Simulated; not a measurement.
# Ni4F8, r2SCAN: a self-consistent calculation at fixed positions

Program: an electronic-structure code (development build), plane waves with its own PAW datasets. The cell matches entry 2100985 of the Crystallography Open Database, at 1.006 times its volume per atom.

## Input

Lengths are in Å, energies in eV and positions fractional. Keys for the starting density, mixing and convergence are left out.

```yaml
crystal:
  lattice:
    - [4.65863832, 0.0, 3.08952774]
    - [0.0, 4.65863832, 0.0]
    - [4.65863832, 0.0, -3.08952774]
  atoms:
    - { symbol: Ni, position: [0.0, 0.0, 0.0] }
    - { symbol: Ni, position: [0.5, 0.0, 0.5] }
    - { symbol: Ni, position: [0.0, 0.5, 0.5] }
    - { symbol: Ni, position: [0.5, 0.5, 0.0] }
    - { symbol: F, position: [0.15178, 0.30356, 0.15178] }
    - { symbol: F, position: [0.65178, 0.30356, 0.65178] }
    - { symbol: F, position: [0.34822, 0.80356, 0.84822] }
    - { symbol: F, position: [0.84822, 0.80356, 0.34822] }
    - { symbol: F, position: [0.34822, 0.69644, 0.34822] }
    - { symbol: F, position: [0.84822, 0.69644, 0.84822] }
    - { symbol: F, position: [0.15178, 0.19644, 0.65178] }
    - { symbol: F, position: [0.65178, 0.19644, 0.15178] }
kpoints:
  mp_grid: { grid: [4, 4, 4], shift: [0.5, 0.0, 0.5] }
magnetization:
  spin_polarized: true
scf:
  occupations: { method: fermi_dirac }
hamiltonian:
  pseudopotentials: { kind: paw }
  xc: r2scan
basis:
  ecutwfc: 500
```

## Result

- Free energy: -29863.0654 eV per cell, -2488.5888 eV per atom (its zero depends on the PAW datasets)
- Energy extrapolated to zero smearing: -29863.0654 eV per cell
- Valence electrons: 128
- k-points at the start of the run: 32 (the crystal's symmetry wasn't imposed)
- Spin: collinear
- Total spin moment of the cell: about 0.0 μB

Electrons near each atom are the smooth valence density's integral over a sphere (radii in Å: Ni 1.38, F 0.96). The spheres may overlap, only waves up to 11 Å⁻¹ are summed, and the values aren't ionic charges. The spin moments are the program's own, from other spheres that don't overlap.

| Atom | Electrons | Spin moment, μB |
|---|---|---|
| Ni 1 | 17.53 | -1.71 |
| Ni 2 | 17.53 | -1.71 |
| Ni 3 | 17.53 | 1.71 |
| Ni 4 | 17.53 | 1.71 |
| F 5 | 6.76 | 0.04 |
| F 6 | 6.76 | 0.04 |
| F 7 | 6.76 | -0.04 |
| F 8 | 6.76 | -0.04 |
| F 9 | 6.76 | 0.04 |
| F 10 | 6.76 | 0.04 |
| F 11 | 6.76 | -0.04 |
| F 12 | 6.76 | -0.04 |

Long-wave Fourier components of the smooth valence density, as its integral over the cell times exp(-iG·r), in electrons:

| h k l | d, Å | Re | Im |
|---|---|---|---|
| 1 1 1 | 3.294 | 60.6 | 0.00 |
| 1 -1 1 | 3.294 | 60.6 | 0.00 |
| 0 0 2 | 2.575 | 36.5 | 0.00 |
| 1 1 -1 | 2.575 | 36.5 | 0.00 |
| 1 -1 -1 | 2.575 | 36.5 | 0.00 |
| 2 0 0 | 2.575 | 36.5 | 0.00 |
| 0 2 0 | 2.329 | 18.1 | 0.00 |
| 2 0 2 | 2.329 | 18.1 | 0.00 |
| 0 1 2 | 2.253 | -32.1 | 0.00 |
| 0 1 -2 | 2.253 | 32.1 | 0.00 |
| 2 1 0 | 2.253 | -32.1 | 0.00 |
| 2 -1 0 | 2.253 | 32.1 | 0.00 |
| 1 2 1 | 2.083 | 19.7 | 0.00 |
| 1 -2 1 | 2.083 | -19.7 | 0.00 |

This state isn't known to be the ground state.
